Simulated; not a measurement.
# Mn2C2O6, r2SCAN: a self-consistent calculation at fixed positions

Program: an electronic-structure code (development build), plane waves with its own PAW datasets. The cell is a slab in vacuum. It was generated, and needn't be a real material.

## Input

Lengths are in Å, energies in eV and positions fractional. Keys for the starting density, mixing and convergence are left out.

```yaml
crystal:
  lattice:
    - [5.960976, 0.0, 0.0]
    - [-2.103075, -4.508694, 0.0]
    - [0.0, 0.0, 20.32217712]
  atoms:
    - { symbol: Mn, position: [0.907459, 0.140723, 0.46500189] }
    - { symbol: Mn, position: [0.325494, 0.829029, 0.57634186] }
    - { symbol: C, position: [0.63079, 0.510791, 0.51996951] }
    - { symbol: C, position: [0.234905, 0.77359, 0.42536564] }
    - { symbol: O, position: [0.604671, 0.30195, 0.58173773] }
    - { symbol: O, position: [0.670407, 0.787338, 0.52775553] }
    - { symbol: O, position: [0.705058, 0.365438, 0.47484261] }
    - { symbol: O, position: [0.070991, 0.310802, 0.56943138] }
    - { symbol: O, position: [0.236035, 0.552433, 0.41826227] }
    - { symbol: O, position: [0.177334, 0.87232, 0.47988289] }
kpoints:
  mp_grid: { grid: [4, 4, 1], shift: [0.5, 0.5, 0.0] }
magnetization:
  spin_polarized: false
scf:
  occupations: { method: fermi_dirac }
  lower_state_search: "off"
hamiltonian:
  pseudopotentials: { kind: paw }
  xc: r2scan
efield:
  axis: 3
  dipole_correction: true
  amplitude: 0.216
basis:
  ecutwfc: 500
```

## Result

- Free energy: -11704.7182 eV per cell, -1170.4718 eV per atom (its zero depends on the PAW datasets)
- Energy extrapolated to zero smearing: -11704.5091 eV per cell
- Valence electrons: 74
- k-points at the start of the run: 8
- Spin: not polarised

Electrons near each atom are the smooth valence density's integral over a sphere (radii in Å: Mn 1.40, C 1.06, O 0.95). The spheres may overlap, only waves up to 11 Å⁻¹ are summed, and the values aren't ionic charges.

| Atom | Electrons |
|---|---|
| Mn 1 | 13.98 |
| Mn 2 | 13.67 |
| C 3 | 4.82 |
| C 4 | 5.70 |
| O 5 | 5.52 |
| O 6 | 5.86 |
| O 7 | 5.84 |
| O 8 | 5.32 |
| O 9 | 6.15 |
| O 10 | 5.83 |

Long-wave Fourier components of the smooth valence density, as the integral over the cell of the density times exp(-iG·r), in electrons:

| h k l | d, Å | Re | Im |
|---|---|---|---|
| 0 0 1 | 20.322 | -68.5 | 4.19 |
| 0 0 2 | 10.161 | 53.7 | -6.81 |
| 0 0 3 | 6.774 | -33.4 | 6.79 |
| 1 0 0 | 5.402 | 2.50 | -4.58 |
| 1 0 1 | 5.221 | -1.95 | -3.38 |
| 1 0 -1 | 5.221 | -3.94 | 8.84 |
| 0 0 4 | 5.080 | 12.9 | -3.88 |
| 1 0 2 | 4.770 | 2.00 | 13.2 |
| 1 0 -2 | 4.770 | 6.18 | -8.83 |
| 1 -1 0 | 4.529 | -15.9 | 8.44 |
| 0 1 0 | 4.509 | 3.82 | 0.64 |
| 1 -1 1 | 4.421 | 17.0 | -10.5 |
| 1 -1 -1 | 4.421 | 10.5 | -5.19 |
| 0 1 1 | 4.402 | -5.26 | 1.25 |

This state isn't known to be the ground state. Spin polarisation was switched off, and a magnetic state may lie much lower.
